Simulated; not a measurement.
# Ca2Mn2Bi4, r2SCAN: a self-consistent calculation at fixed positions

Program: an electronic-structure code (development build), plane waves with its own PAW datasets. The cell is strained, with displaced atoms. It was generated, and needn't be a real material.

## Input

Lengths are in Å, energies in eV and positions fractional. Keys for the starting density, mixing and convergence are left out.

```yaml
crystal:
  lattice:
    - [4.577418, -0.037617, 0.012534]
    - [-0.037617, 4.628889, -0.037045]
    - [0.030861, -0.091214, 11.482298]
  atoms:
    - { symbol: Ca, position: [0.076954, 0.510207, 0.75047] }
    - { symbol: Ca, position: [0.524655, 0.081129, 0.273564] }
    - { symbol: Mn, position: [0.990413, 0.02958, 0.992167] }
    - { symbol: Mn, position: [0.532128, 0.505568, 0.981526] }
    - { symbol: Bi, position: [0.95494, 0.965268, 0.512958] }
    - { symbol: Bi, position: [0.518641, 0.452974, 0.504241] }
    - { symbol: Bi, position: [0.006749, 0.475286, 0.138941] }
    - { symbol: Bi, position: [0.517224, 0.013558, 0.848531] }
kpoints:
  mp_grid: { grid: [4, 4, 2], shift: [0.5, 0.5, 0.5] }
magnetization:
  spin_polarized: false
scf:
  occupations: { method: fermi_dirac }
  lower_state_search: "off"
hamiltonian:
  pseudopotentials: { kind: paw }
  xc: r2scan
basis:
  ecutwfc: 500
```

## Result

- Free energy: -61093.4050 eV per cell, -7636.6756 eV per atom (its zero depends on the PAW datasets)
- Energy extrapolated to zero smearing: -61093.2172 eV per cell
- Valence electrons: 110
- k-points at the start of the run: 16
- Spin: not polarised

Electrons near each atom are the smooth valence density's integral over a sphere (radii in Å: Ca 1.40, Mn 1.40, Bi 1.40). The spheres may overlap, only waves up to 11 Å⁻¹ are summed, and the values aren't ionic charges.

| Atom | Electrons |
|---|---|
| Ca 1 | 8.32 |
| Ca 2 | 8.31 |
| Mn 3 | 14.14 |
| Mn 4 | 14.11 |
| Bi 5 | 12.85 |
| Bi 6 | 12.89 |
| Bi 7 | 12.94 |
| Bi 8 | 12.99 |

Long-wave Fourier components of the smooth valence density, as its integral over the cell times exp(-iG·r), in electrons:

| h k l | d, Å | Re | Im |
|---|---|---|---|
| 0 0 1 | 11.481 | 16.7 | 4.75 |
| 0 0 2 | 5.740 | 29.0 | 3.69 |
| 0 1 0 | 4.628 | -0.86 | -8.59 |
| 1 0 0 | 4.577 | -0.81 | 6.15 |
| 0 1 -1 | 4.316 | 2.62 | -5.63 |
| 0 1 1 | 4.269 | -6.30 | 1.32 |
| 1 0 1 | 4.259 | 4.93 | -4.81 |
| 1 0 -1 | 4.244 | -0.08 | 3.24 |
| 0 0 3 | 3.827 | -11.8 | 6.08 |
| 0 1 -2 | 3.631 | -0.81 | -16.5 |
| 1 0 2 | 3.588 | 0.08 | -13.9 |
| 0 1 2 | 3.575 | 0.30 | 17.5 |
| 1 0 -2 | 3.570 | 3.54 | 30.5 |
| 1 -1 0 | 3.281 | 9.86 | 0.18 |

This state isn't known to be the ground state.
